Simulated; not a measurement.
# HSiGaCa, PBE: a self-consistent calculation at fixed positions

Program: an electronic-structure code (development build), plane waves with its own PAW datasets. The cell is strained, with displaced atoms. It was generated, and needn't be a real material.

## Input

Lengths are in Å, energies in eV and positions fractional. Keys for the starting density, mixing and convergence are left out.

```yaml
crystal:
  lattice:
    - [4.14037, 0.008539, -0.019239]
    - [-2.06279, 3.558348, -0.006807]
    - [-0.022397, -0.022082, 4.79889]
  atoms:
    - { symbol: H, position: [0.645295, 0.314154, 0.928677] }
    - { symbol: Si, position: [0.317738, 0.640997, 0.431911] }
    - { symbol: Ga, position: [0.664745, 0.337064, 0.574955] }
    - { symbol: Ca, position: [0.009558, 0.980149, 0.022437] }
kpoints:
  mp_grid: { grid: [5, 5, 4], shift: [0.5, 0.0, 0.5] }
magnetization:
  spin_polarized: false
scf:
  occupations: { method: fermi_dirac, width: 0.0806 }
  lower_state_search: "off"
hamiltonian:
  pseudopotentials: { kind: paw }
  xc: pbe
basis:
  ecutwfc: 420
```

## Result

- Free energy: -6252.9921 eV per cell, -1563.2480 eV per atom (its zero depends on the PAW datasets)
- Energy extrapolated to zero smearing: -6252.9918 eV per cell
- Valence electrons: 28
- k-points at the start of the run: 50
- Spin: not polarised

Electrons near each atom are the smooth valence density's integral over a sphere (radii in Å: H 0.66, Si 1.40, Ga 1.40, Ca 1.40). The spheres may overlap, only waves up to 11 Å⁻¹ are summed, and the values aren't ionic charges.

| Atom | Electrons |
|---|---|
| H 1 | 0.67 |
| Si 2 | 3.35 |
| Ga 3 | 12.25 |
| Ca 4 | 8.43 |

Long-wave Fourier components of the smooth valence density, as its integral over the cell times exp(-iG·r), in electrons:

| h k l | d, Å | Re | Im |
|---|---|---|---|
| 0 0 1 | 4.799 | -3.83 | 3.25 |
| 1 0 0 | 3.586 | 0.09 | 7.18 |
| 1 -1 0 | 3.573 | 0.43 | -9.08 |
| 0 1 0 | 3.562 | -0.26 | -7.07 |
| 1 0 -1 | 2.890 | 13.5 | -3.03 |
| 0 1 -1 | 2.873 | 5.57 | 8.89 |
| 1 -1 -1 | 2.871 | 4.96 | 7.27 |
| 1 -1 1 | 2.861 | 13.0 | 2.12 |
| 1 0 1 | 2.855 | 5.16 | -8.67 |
| 0 1 1 | 2.848 | 13.7 | 3.49 |
| 0 0 2 | 2.399 | 9.66 | -6.95 |
| 2 -1 0 | 2.070 | 11.3 | -0.49 |
| 1 1 0 | 2.064 | 11.3 | 0.30 |
| 1 -2 0 | 2.057 | 11.1 | -0.77 |

This state isn't known to be the ground state.
